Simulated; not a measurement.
# F6CdPd, PBE: a self-consistent calculation at fixed positions

Program: an electronic-structure code (development build), plane waves with its own PAW datasets. The cell is strained, with displaced atoms. It was generated, and needn't be a real material.

## Input

Lengths are in Å, energies in eV and positions fractional. Keys for the starting density, mixing and convergence are left out.

```yaml
crystal:
  lattice:
    - [5.19672, -0.003984, 0.009979]
    - [-2.60181, 4.486387, -0.004997]
    - [-2.590088, 1.496782, 4.901487]
  atoms:
    - { symbol: F, position: [0.243371, 0.097887, 0.752416] }
    - { symbol: F, position: [0.911724, 0.400593, 0.750932] }
    - { symbol: F, position: [0.586599, 0.742077, 0.751262] }
    - { symbol: F, position: [0.753853, 0.936462, 0.243539] }
    - { symbol: F, position: [0.095701, 0.577959, 0.254525] }
    - { symbol: F, position: [0.409879, 0.251219, 0.241853] }
    - { symbol: Cd, position: [0.472434, 0.493832, 0.496282] }
    - { symbol: Pd, position: [0.980779, 0.990321, 0.002421] }
kpoints:
  mp_grid: { grid: [4, 4, 4], shift: [0.5, 0.0, 0.5] }
magnetization:
  spin_polarized: false
scf:
  occupations: { method: fermi_dirac }
  lower_state_search: "off"
hamiltonian:
  pseudopotentials: { kind: paw }
  xc: pbe
basis:
  ecutwfc: 420
```

## Result

- Free energy: -20072.3072 eV per cell, -2509.0384 eV per atom (its zero depends on the PAW datasets)
- Energy extrapolated to zero smearing: -20072.3012 eV per cell
- Valence electrons: 80
- k-points at the start of the run: 32
- Spin: not polarised

Electrons near each atom are the smooth valence density's integral over a sphere (radii in Å: F 0.96, Cd 1.40, Pd 1.40). The spheres may overlap, only waves up to 11 Å⁻¹ are summed, and the values aren't ionic charges.

| Atom | Electrons |
|---|---|
| F 1 | 6.64 |
| F 2 | 6.60 |
| F 3 | 6.63 |
| F 4 | 6.61 |
| F 5 | 6.66 |
| F 6 | 6.60 |
| Cd 7 | 18.97 |
| Pd 8 | 16.95 |

Long-wave Fourier components of the smooth valence density, as its integral over the cell times exp(-iG·r), in electrons:

| h k l | d, Å | Re | Im |
|---|---|---|---|
| 0 0 1 | 4.907 | -1.41 | -0.60 |
| 1 0 0 | 4.302 | -1.67 | -1.46 |
| 1 -1 -1 | 4.299 | -1.98 | -2.16 |
| 0 1 0 | 4.290 | -2.15 | -1.68 |
| 1 -1 0 | 3.845 | 29.0 | 4.58 |
| 0 1 1 | 3.829 | 28.9 | 0.79 |
| 1 0 -1 | 3.829 | 28.5 | 4.01 |
| 1 0 1 | 2.852 | 22.4 | 3.94 |
| 0 1 -1 | 2.845 | 24.0 | 1.12 |
| 1 -1 -2 | 2.844 | 23.0 | 1.26 |
| 2 -1 -1 | 2.598 | 6.04 | 5.34 |
| 1 -2 -1 | 2.593 | 6.96 | 1.07 |
| 1 1 0 | 2.590 | 8.05 | 4.46 |
| 1 -1 1 | 2.467 | -1.19 | -0.42 |

This state isn't known to be the ground state.
